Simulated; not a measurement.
# Ta2Ag4Y2Te3Cd3, a composed functional: a self-consistent calculation at fixed positions

Program: an electronic-structure code (development build), plane waves with its own PAW datasets. The cell is a stack of two films. It was generated, and needn't be a real material.

## Input

Lengths are in Å, energies in eV and positions fractional. Keys for the starting density, mixing and convergence are left out.

```yaml
crystal:
  lattice:
    - [4.502533, -0.000967, 0.104047]
    - [2.252104, -3.951442, 0.01046]
    - [0.432097, 0.199313, 19.427734]
  atoms:
    - { symbol: Ta, position: [0.796694, 0.903879, 0.036678] }
    - { symbol: Ta, position: [0.165576, 0.146649, 0.24119] }
    - { symbol: Ag, position: [0.165166, 0.202264, 0.069083] }
    - { symbol: Ag, position: [0.371448, 0.584962, 0.291561] }
    - { symbol: Ag, position: [0.753753, 0.892938, 0.179054] }
    - { symbol: Ag, position: [0.110596, 0.17086, 0.41195] }
    - { symbol: "Y", position: [0.444737, 0.502436, 0.136927] }
    - { symbol: "Y", position: [0.737889, 0.900145, 0.334238] }
    - { symbol: Te, position: [0.953004, 0.017763, 0.567755] }
    - { symbol: Te, position: [0.299106, 0.304117, 0.735945] }
    - { symbol: Te, position: [0.724404, 0.587855, 0.935729] }
    - { symbol: Cd, position: [0.685831, 0.660641, 0.514236] }
    - { symbol: Cd, position: [0.102597, 0.921473, 0.699302] }
    - { symbol: Cd, position: [0.408308, 0.30902, 0.874703] }
kpoints:
  mp_grid: { grid: [5, 5, 1], shift: [0.0, 0.5, 0.5] }
magnetization:
  spin_polarized: false
scf:
  occupations: { method: fermi_dirac }
  lower_state_search: "off"
hamiltonian:
  pseudopotentials: { kind: paw }
  xc:
    exchange: { pbe: { weight: 1.0, kappa: 0.933, mu: 0.1504 } }
    correlation: pbesol
basis:
  ecutwfc: 420
```

## Result

- Free energy: -102908.8063 eV per cell, -7350.6290 eV per atom (its zero depends on the PAW datasets)
- Energy extrapolated to zero smearing: -102908.6375 eV per cell
- Valence electrons: 232
- k-points at the start of the run: 13
- Spin: not polarised

Electrons near each atom are the smooth valence density's integral over a sphere (radii in Å: Ta 1.40, Ag 1.40, Y 1.40, Te 1.40, Cd 1.40). The spheres may overlap, only waves up to 11 Å⁻¹ are summed, and the values aren't ionic charges.

| Atom | Electrons |
|---|---|
| Ta 1 | 11.25 |
| Ta 2 | 11.28 |
| Ag 3 | 18.42 |
| Ag 4 | 18.50 |
| Ag 5 | 18.52 |
| Ag 6 | 18.04 |
| Y 7 | 9.21 |
| Y 8 | 9.11 |
| Te 9 | 14.22 |
| Te 10 | 14.33 |
| Te 11 | 14.27 |
| Cd 12 | 18.76 |
| Cd 13 | 19.00 |
| Cd 14 | 18.77 |

Long-wave Fourier components of the smooth valence density, as its integral over the cell times exp(-iG·r), in electrons:

| h k l | d, Å | Re | Im |
|---|---|---|---|
| 0 0 1 | 19.409 | 5.83 | -23.1 |
| 0 0 2 | 9.705 | -6.04 | -9.37 |
| 0 0 3 | 6.470 | -1.49 | 1.30 |
| 0 0 4 | 4.852 | 9.66 | 3.23 |
| 0 1 0 | 3.950 | 18.7 | -8.28 |
| 1 1 0 | 3.912 | -10.3 | -3.49 |
| 1 0 0 | 3.908 | 7.57 | -12.7 |
| 0 1 -1 | 3.887 | -24.6 | -10.7 |
| 0 0 5 | 3.882 | -41.6 | 9.44 |
| 1 0 1 | 3.868 | -9.82 | 2.45 |
| 1 1 1 | 3.856 | -30.4 | 32.6 |
| 0 1 1 | 3.855 | -1.09 | -20.0 |
| 1 1 -1 | 3.813 | -13.3 | 16.4 |
| 1 0 -1 | 3.795 | -29.2 | -4.16 |

This state isn't known to be the ground state.
